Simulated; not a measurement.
# Hf, PBEsol: a self-consistent calculation at fixed positions

Program: an electronic-structure code (development build), plane waves with its own PAW datasets. The system is an isolated atom, molecule or cluster in a periodic box.

## Input

Lengths are in Å, energies in eV and positions fractional. Keys for the starting density, mixing and convergence are left out.

```yaml
crystal:
  lattice:
    - [10.284287, 0.0, 0.0]
    - [0.0, 10.097195, 0.0]
    - [0.0, 0.0, 10.969307]
  atoms:
    - { symbol: Hf, position: [0.314188, 0.739915, 0.488582] }
kpoints:
  mp_grid: { grid: [1, 1, 1], shift: [0.0, 0.0, 0.0] }
magnetization:
  spin_polarized: false
scf:
  occupations: { method: cold, width: 0.0136 }
  lower_state_search: "off"
hamiltonian:
  pseudopotentials: { kind: paw }
  xc: pbesol
basis:
  ecutwfc: 420
```

## Result

- Free energy: -15590.1553 eV per cell, -15590.1553 eV per atom (its zero depends on the PAW datasets)
- Energy extrapolated to zero smearing: -15590.1491 eV per cell
- Valence electrons: 26
- k-points at the start of the run: 1
- Spin: not polarised

Electrons near each atom are the smooth valence density's integral over a sphere (radii in Å: Hf 1.40). The spheres may overlap, only waves up to 11 Å⁻¹ are summed, and the values aren't ionic charges.

| Atom | Electrons |
|---|---|
| Hf 1 | 23.68 |

Long-wave Fourier components of the smooth valence density, as its integral over the cell times exp(-iG·r), in electrons:

| h k l | d, Å | Re | Im |
|---|---|---|---|
| 0 0 1 | 10.969 | -24.9 | -1.79 |
| 1 0 0 | 10.284 | -9.74 | -22.8 |
| 0 1 0 | 10.097 | -1.57 | 24.7 |
| 1 0 1 | 7.503 | 7.79 | 22.6 |
| 1 0 -1 | 7.503 | 10.9 | 21.3 |
| 0 1 1 | 7.429 | 3.21 | -23.6 |
| 0 1 -1 | 7.429 | -0.20 | -23.9 |
| 1 1 0 | 7.205 | 22.4 | -7.92 |
| 1 -1 0 | 7.205 | -21.2 | 10.7 |
| 1 1 1 | 6.022 | -22.1 | 6.08 |
| 1 1 -1 | 6.022 | -21.0 | 9.18 |
| 1 -1 1 | 6.022 | 21.2 | -8.83 |
| 1 -1 -1 | 6.022 | 19.7 | -11.8 |
| 0 0 2 | 5.485 | 22.2 | 3.21 |

A later search on this cell and these settings reached a state 49 meV per atom lower, so the state above isn't the ground state.
